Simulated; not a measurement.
# CdY, a composed functional: a self-consistent calculation at fixed positions

Program: an electronic-structure code (development build), plane waves with its own PAW datasets. The cell is a known structure type with other elements put in, then strained and with its atoms displaced. It was generated, and needn't be a real material.

## Input

Lengths are in Å, energies in eV and positions fractional. Keys for the starting density, mixing and convergence are left out.

```yaml
crystal:
  lattice:
    - [3.678543, 0.021426, -0.037873]
    - [0.021426, 3.712945, -0.020724]
    - [-0.037873, -0.020724, 3.682266]
  atoms:
    - { symbol: Cd, position: [0.036698, 0.004933, 0.993602] }
    - { symbol: "Y", position: [0.531186, 0.501765, 0.552373] }
kpoints:
  mp_grid: { grid: [5, 5, 5], shift: [0.5, 0.5, 0.5] }
magnetization:
  spin_polarized: false
scf:
  occupations: { method: fermi_dirac }
  lower_state_search: "off"
hamiltonian:
  pseudopotentials: { kind: paw }
  xc: { exchange: r2scan, correlation: pbesol }
basis:
  ecutwfc: 500
```

## Result

- Free energy: -12144.0960 eV per cell, -6072.0480 eV per atom (its zero depends on the PAW datasets)
- Energy extrapolated to zero smearing: -12144.0715 eV per cell
- Valence electrons: 31
- k-points at the start of the run: 63
- Spin: not polarised

Electrons near each atom are the smooth valence density's integral over a sphere (radii in Å: Cd 1.40, Y 1.40). The spheres may overlap, only waves up to 11 Å⁻¹ are summed, and the values aren't ionic charges.

| Atom | Electrons |
|---|---|
| Cd 1 | 18.90 |
| Y 2 | 8.81 |

Long-wave Fourier components of the smooth valence density, as the integral over the cell of the density times exp(-iG·r), in electrons:

| h k l | d, Å | Re | Im |
|---|---|---|---|
| 0 1 0 | 3.713 | 8.86 | -0.40 |
| 0 0 1 | 3.682 | 9.19 | 2.70 |
| 1 0 0 | 3.678 | 8.57 | -2.24 |
| 1 0 -1 | 2.629 | 16.1 | -2.68 |
| 0 1 -1 | 2.629 | 16.3 | 0.50 |
| 1 1 0 | 2.628 | 16.0 | -4.04 |
| 0 1 1 | 2.600 | 16.1 | -1.32 |
| 1 -1 0 | 2.598 | 16.1 | -3.18 |
| 1 0 1 | 2.576 | 15.4 | -4.40 |
| 1 1 -1 | 2.162 | 6.19 | -3.39 |
| 1 -1 -1 | 2.130 | 6.29 | -2.81 |
| 1 1 1 | 2.116 | 6.73 | -0.47 |
| 1 -1 1 | 2.116 | 6.80 | 0.06 |
| 0 2 0 | 1.856 | 10.8 | -0.57 |

This state isn't known to be the ground state.
